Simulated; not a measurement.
# N4, r2SCAN: a self-consistent calculation at fixed positions

Program: an electronic-structure code (development build), plane waves with its own PAW datasets. The cell is a known structure type with other elements put in, then strained and with its atoms displaced. It was generated, and needn't be a real material.

## Input

Lengths are in Å, energies in eV and positions fractional. Keys for the starting density, mixing and convergence are left out.

```yaml
crystal:
  lattice:
    - [-2.213637, -0.030247, 1.5963]
    - [0.000814, -5.820684, 0.112669]
    - [2.180368, -0.030862, 1.549961]
  atoms:
    - { symbol: "N", position: [0.113628, 0.876981, 0.107882] }
    - { symbol: "N", position: [0.603919, 0.598473, 0.643859] }
    - { symbol: "N", position: [0.957033, 0.088515, 0.892999] }
    - { symbol: "N", position: [0.386899, 0.389818, 0.337285] }
kpoints:
  mp_grid: { grid: [7, 3, 7], shift: [0.5, 0.5, 0.0] }
magnetization:
  spin_polarized: false
scf:
  occupations: { method: fermi_dirac }
  lower_state_search: "off"
hamiltonian:
  pseudopotentials: { kind: paw }
  xc: r2scan
basis:
  ecutwfc: 500
```

## Result

- Free energy: -1529.1536 eV per cell, -382.2884 eV per atom (its zero depends on the PAW datasets)
- Energy extrapolated to zero smearing: -1529.1458 eV per cell
- Valence electrons: 20
- k-points at the start of the run: 74
- Spin: not polarised

Electrons near each atom are the smooth valence density's integral over a sphere (radii in Å: N 1.02). The spheres may overlap, only waves up to 11 Å⁻¹ are summed, and the values aren't ionic charges.

| Atom | Electrons |
|---|---|
| N 1 | 4.81 |
| N 2 | 4.48 |
| N 3 | 4.80 |
| N 4 | 4.48 |

Long-wave Fourier components of the smooth valence density, as its integral over the cell times exp(-iG·r), in electrons:

| h k l | d, Å | Re | Im |
|---|---|---|---|
| 0 1 0 | 5.817 | -0.08 | 0.48 |
| 0 2 0 | 2.909 | 2.92 | 0.42 |
| 1 0 0 | 2.583 | 0.54 | -1.19 |
| 0 0 1 | 2.531 | 1.19 | -0.18 |
| 1 1 0 | 2.388 | 6.07 | -0.48 |
| 0 1 1 | 2.349 | 4.66 | 0.51 |
| 1 -1 0 | 2.334 | 6.64 | -0.66 |
| 0 1 -1 | 2.295 | 5.54 | 0.02 |
| 1 0 -1 | 2.197 | 8.70 | -1.11 |
| 1 -1 -1 | 2.056 | 1.12 | -1.00 |
| 1 1 -1 | 2.054 | -1.11 | -0.33 |
| 1 2 0 | 1.962 | 4.06 | 0.14 |
| 0 2 1 | 1.940 | 5.19 | 0.93 |
| 0 3 0 | 1.939 | -0.01 | -0.32 |

This state isn't known to be the ground state.
